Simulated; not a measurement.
# Ta3Zn6, a composed functional: a self-consistent calculation at fixed positions

Program: an electronic-structure code (development build), plane waves with its own PAW datasets. The cell is a known structure type with other elements put in, at an estimated volume. It was generated, and needn't be a real material.

## Input

Lengths are in Å, energies in eV and positions fractional. Keys for the starting density, mixing and convergence are left out.

```yaml
crystal:
  lattice:
    - [2.371503, 4.107561, 0.0]
    - [-2.371503, 4.107561, 0.0]
    - [0.0, 0.0, 6.476504]
  atoms:
    - { symbol: Ta, position: [0.5, 0.5, 0.5] }
    - { symbol: Ta, position: [0.5, 0.0, 0.83333] }
    - { symbol: Ta, position: [0.0, 0.5, 0.16667] }
    - { symbol: Zn, position: [0.16667, 0.16667, 0.5] }
    - { symbol: Zn, position: [0.83333, 0.33334, 0.83333] }
    - { symbol: Zn, position: [0.66666, 0.16667, 0.16667] }
    - { symbol: Zn, position: [0.83333, 0.83333, 0.5] }
    - { symbol: Zn, position: [0.16667, 0.66666, 0.83333] }
    - { symbol: Zn, position: [0.33334, 0.83333, 0.16667] }
kpoints:
  mp_grid: { grid: [3, 3, 2], shift: [0, 0, 0] }
magnetization:
  spin_polarized: false
scf:
  occupations: { method: fermi_dirac }
hamiltonian:
  pseudopotentials: { kind: paw }
  xc:
    exchange: pbe
    correlation: pbe
    exx: [{ coeff: 0.369, omega: 1.093 }, { coeff: 0.123 }]
basis:
  ecutwfc: 420
```

## Result

The hybrid ran on the mesh above. Its free energy and density were then corrected to a 5×5×3 mesh, by adding the change that a PBE run showed between the two meshes.

- Free energy: -49701.7342 eV per cell, -5522.4149 eV per atom (its zero depends on the PAW datasets)
- Valence electrons: 111
- k-points at the start of the run: 6
- Spin: not polarised

Electrons near each atom are the smooth valence density's integral over a sphere (radii in Å: Ta 1.40, Zn 1.40). The spheres may overlap, only waves up to 11 Å⁻¹ are summed, and the values aren't ionic charges.

| Atom | Electrons |
|---|---|
| Ta 1 | 11.44 |
| Ta 2 | 11.44 |
| Ta 3 | 11.44 |
| Zn 4 | 11.88 |
| Zn 5 | 11.88 |
| Zn 6 | 11.88 |
| Zn 7 | 11.88 |
| Zn 8 | 11.88 |
| Zn 9 | 11.88 |

Long-wave Fourier components of the smooth valence density, as its integral over the cell times exp(-iG·r), in electrons:

| h k l | d, Å | Re | Im |
|---|---|---|---|
| 0 1 0 | 4.108 | 0.85 | 0.00 |
| 1 0 0 | 4.108 | 0.85 | 0.00 |
| 1 1 0 | 4.108 | 0.85 | 0.00 |
| 0 1 1 | 3.469 | -1.43 | -2.47 |
| 0 1 -1 | 3.469 | -1.43 | 2.47 |
| 1 0 1 | 3.469 | -1.43 | 2.47 |
| 1 0 -1 | 3.469 | -1.43 | -2.47 |
| 1 1 1 | 3.469 | 2.85 | 0.00 |
| 1 1 -1 | 3.469 | 2.85 | 0.00 |
| 0 1 2 | 2.543 | 2.53 | -4.39 |
| 0 1 -2 | 2.543 | 2.53 | 4.39 |
| 1 0 2 | 2.543 | 2.53 | 4.39 |
| 1 0 -2 | 2.543 | 2.53 | -4.39 |
| 1 1 2 | 2.543 | -5.07 | 0.00 |

This state isn't known to be the ground state.
